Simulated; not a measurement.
# CdPtC6N6, r2SCAN: a self-consistent calculation at fixed positions

Program: an electronic-structure code (development build), plane waves with its own PAW datasets. The cell is a known structure type with other elements put in, at an estimated volume. It was generated, and needn't be a real material.

## Input

Lengths are in Å, energies in eV and positions fractional. Keys for the starting density, mixing and convergence are left out.

```yaml
crystal:
  lattice:
    - [0.0, 5.38165, 5.38165]
    - [5.38165, 0.0, 5.38165]
    - [5.38165, 5.38165, 0.0]
  atoms:
    - { symbol: Cd, position: [0.5, 0.5, 0.5] }
    - { symbol: Pt, position: [0.0, 0.0, 0.0] }
    - { symbol: C, position: [0.193, 0.193, 0.807] }
    - { symbol: C, position: [0.807, 0.807, 0.193] }
    - { symbol: C, position: [0.807, 0.193, 0.193] }
    - { symbol: C, position: [0.193, 0.807, 0.807] }
    - { symbol: C, position: [0.193, 0.807, 0.193] }
    - { symbol: C, position: [0.807, 0.193, 0.807] }
    - { symbol: "N", position: [0.2969, 0.2969, 0.7031] }
    - { symbol: "N", position: [0.7031, 0.7031, 0.2969] }
    - { symbol: "N", position: [0.7031, 0.2969, 0.2969] }
    - { symbol: "N", position: [0.2969, 0.7031, 0.7031] }
    - { symbol: "N", position: [0.2969, 0.7031, 0.2969] }
    - { symbol: "N", position: [0.7031, 0.2969, 0.7031] }
kpoints:
  mp_grid: { grid: [3, 3, 3], shift: [0.0, 0.0, 0.0] }
magnetization:
  spin_polarized: false
scf:
  occupations: { method: fermi_dirac, width: 0.1269 }
  lower_state_search: "off"
hamiltonian:
  pseudopotentials: { kind: paw }
  xc: r2scan
basis:
  ecutwfc: 500
```

## Result

- Free energy: -24618.1503 eV per cell, -1758.4393 eV per atom (its zero depends on the PAW datasets)
- Energy extrapolated to zero smearing: -24618.1503 eV per cell
- Valence electrons: 92
- k-points at the start of the run: 4
- Spin: not polarised

Electrons near each atom are the smooth valence density's integral over a sphere (radii in Å: Cd 1.40, Pt 1.40, C 1.06, N 1.02). The spheres may overlap, only waves up to 11 Å⁻¹ are summed, and the values aren't ionic charges.

| Atom | Electrons |
|---|---|
| Cd 1 | 19.01 |
| Pt 2 | 17.47 |
| C 3 | 4.78 |
| C 4 | 4.78 |
| C 5 | 4.78 |
| C 6 | 4.78 |
| C 7 | 4.78 |
| C 8 | 4.78 |
| N 9 | 5.46 |
| N 10 | 5.46 |
| N 11 | 5.46 |
| N 12 | 5.46 |
| N 13 | 5.46 |
| N 14 | 5.46 |

Long-wave Fourier components of the smooth valence density, as its integral over the cell times exp(-iG·r), in electrons:

| h k l | d, Å | Re | Im |
|---|---|---|---|
| 0 0 1 | 6.214 | -3.03 | 0.00 |
| 0 1 0 | 6.214 | -3.03 | 0.00 |
| 1 0 0 | 6.214 | -3.03 | 0.00 |
| 1 1 1 | 6.214 | -3.03 | 0.00 |
| 0 1 1 | 5.382 | 50.9 | 0.00 |
| 1 0 1 | 5.382 | 50.9 | 0.00 |
| 1 1 0 | 5.382 | 50.9 | 0.00 |
| 0 1 -1 | 3.805 | 20.1 | 0.00 |
| 1 0 -1 | 3.805 | 20.1 | 0.00 |
| 1 1 2 | 3.805 | 20.1 | 0.00 |
| 1 2 1 | 3.805 | 20.1 | 0.00 |
| 1 -1 0 | 3.805 | 20.1 | 0.00 |
| 2 1 1 | 3.805 | 20.1 | 0.00 |
| 0 1 2 | 3.245 | -2.12 | 0.00 |

This state isn't known to be the ground state.
